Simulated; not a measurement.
# Cu2F2, a composed functional: a self-consistent calculation at fixed positions

Program: an electronic-structure code (development build), plane waves with its own PAW datasets. The cell is a known structure type with other elements put in, at an estimated volume. It was generated, and needn't be a real material.

## Input

Lengths are in Å, energies in eV and positions fractional. Keys for the starting density, mixing and convergence are left out.

```yaml
crystal:
  lattice:
    - [1.63083713, 2.82468973, 0.0]
    - [-1.63083713, 2.82468973, 0.0]
    - [0.0, 0.0, 5.22345706]
  atoms:
    - { symbol: Cu, position: [0.33333, 0.33334, 0.0], spin: 1.0 }
    - { symbol: Cu, position: [0.66666, 0.66667, 0.5], spin: 1.0 }
    - { symbol: F, position: [0.33333, 0.33334, 0.383] }
    - { symbol: F, position: [0.66666, 0.66667, 0.883] }
kpoints:
  mp_grid: { grid: [4, 4, 2], shift: [0, 0, 0] }
magnetization:
  spin_polarized: true
scf:
  occupations: { method: fermi_dirac }
hamiltonian:
  pseudopotentials: { kind: paw }
  xc: { exchange: pbe, correlation: pbe, exx: { coeff: 0.412 } }
basis:
  ecutwfc: 420
```

## Result

The hybrid ran on the mesh above. Its free energy and density were then corrected to a 6×6×4 mesh, by adding the change that a PBE run showed between the two meshes.

- Free energy: -14862.6343 eV per cell, -3715.6586 eV per atom (its zero depends on the PAW datasets)
- Valence electrons: 52
- k-points at the start of the run: 8
- Spin: collinear, with every site's spin moment under 0.01 μB

Electrons near each atom are the smooth valence density's integral over a sphere (radii in Å: Cu 1.40, F 0.96). The spheres may overlap, only waves up to 11 Å⁻¹ are summed, and the values aren't ionic charges.

| Atom | Electrons |
|---|---|
| Cu 1 | 18.82 |
| Cu 2 | 18.82 |
| F 3 | 6.84 |
| F 4 | 6.84 |

Long-wave Fourier components of the smooth valence density, as its integral over the cell times exp(-iG·r), in electrons:

| h k l | d, Å | Re | Im |
|---|---|---|---|
| 0 1 0 | 2.825 | -19.7 | 0.00 |
| 1 0 0 | 2.825 | -19.7 | 0.00 |
| 1 1 0 | 2.825 | -19.7 | 0.00 |
| 0 0 2 | 2.612 | 28.6 | 10.1 |
| 0 1 1 | 2.485 | -5.67 | -17.0 |
| 0 1 -1 | 2.485 | 5.67 | -17.0 |
| 1 0 1 | 2.485 | -5.67 | -17.0 |
| 1 0 -1 | 2.485 | 5.67 | -17.0 |
| 1 1 1 | 2.485 | 5.67 | 17.0 |
| 1 1 -1 | 2.485 | -5.67 | 17.0 |
| 0 1 2 | 1.918 | -11.6 | -3.80 |
| 0 1 -2 | 1.918 | -11.6 | 3.80 |
| 1 0 2 | 1.918 | -11.6 | -3.80 |
| 1 0 -2 | 1.918 | -11.6 | 3.80 |

This state isn't known to be the ground state.
